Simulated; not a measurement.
# NaO2Rh, a composed functional: a self-consistent calculation at fixed positions

Program: an electronic-structure code (development build), plane waves with its own PAW datasets. The cell matches entry 1540092 of the Crystallography Open Database, at 1.016 times its volume per atom.

## Input

Lengths are in Å, energies in eV and positions fractional. Keys for the starting density, mixing and convergence are left out.

```yaml
crystal:
  lattice:
    - [3.113791, 0.0, 0.0]
    - [-1.556895, 2.696625, 0.0]
    - [0.0, -1.797747, 5.203724]
  atoms:
    - { symbol: Na, position: [0.0, 0.0, 0.0] }
    - { symbol: O, position: [0.234, 0.468, 0.702] }
    - { symbol: O, position: [0.766, 0.532, 0.298] }
    - { symbol: Rh, position: [0.5, 0.0, 0.5] }
kpoints:
  mp_grid: { grid: [7, 7, 4], shift: [0.0, 0.5, 0.0] }
magnetization:
  spin_polarized: false
scf:
  occupations: { method: fermi_dirac }
  lower_state_search: "off"
hamiltonian:
  pseudopotentials: { kind: paw }
  xc: { exchange: pbe, correlation: pbe }
basis:
  ecutwfc: 420
```

## Result

- Free energy: -9023.7122 eV per cell, -2255.9280 eV per atom (its zero depends on the PAW datasets)
- Energy extrapolated to zero smearing: -9023.7120 eV per cell
- Valence electrons: 38
- k-points at the start of the run: 60
- Spin: not polarised

Electrons near each atom are the smooth valence density's integral over a sphere (radii in Å: Na 1.40, O 0.95, Rh 1.40). The spheres may overlap, only waves up to 11 Å⁻¹ are summed, and the values aren't ionic charges.

| Atom | Electrons |
|---|---|
| Na 1 | 8.49 |
| O 2 | 5.66 |
| O 3 | 5.66 |
| Rh 4 | 16.55 |

Long-wave Fourier components of the smooth valence density, as its integral over the cell times exp(-iG·r), in electrons:

| h k l | d, Å | Re | Im |
|---|---|---|---|
| 0 0 1 | 5.204 | -9.63 | 0.00 |
| 1 0 0 | 2.657 | -2.43 | 0.00 |
| 1 -1 0 | 2.657 | -2.43 | 0.00 |
| 0 1 -1 | 2.657 | -2.43 | 0.00 |
| 0 0 2 | 2.602 | 8.88 | 0.00 |
| 1 0 -1 | 2.549 | 7.62 | 0.00 |
| 1 -1 1 | 2.549 | 7.62 | 0.00 |
| 0 1 0 | 2.549 | 7.62 | 0.00 |
| 1 0 1 | 2.219 | 19.8 | 0.00 |
| 1 -1 -1 | 2.219 | 19.8 | 0.00 |
| 0 1 -2 | 2.219 | 19.8 | 0.00 |
| 1 0 -2 | 2.041 | 1.37 | 0.00 |
| 1 -1 2 | 2.041 | 1.37 | 0.00 |
| 0 1 1 | 2.041 | 1.37 | 0.00 |

This state isn't known to be the ground state.
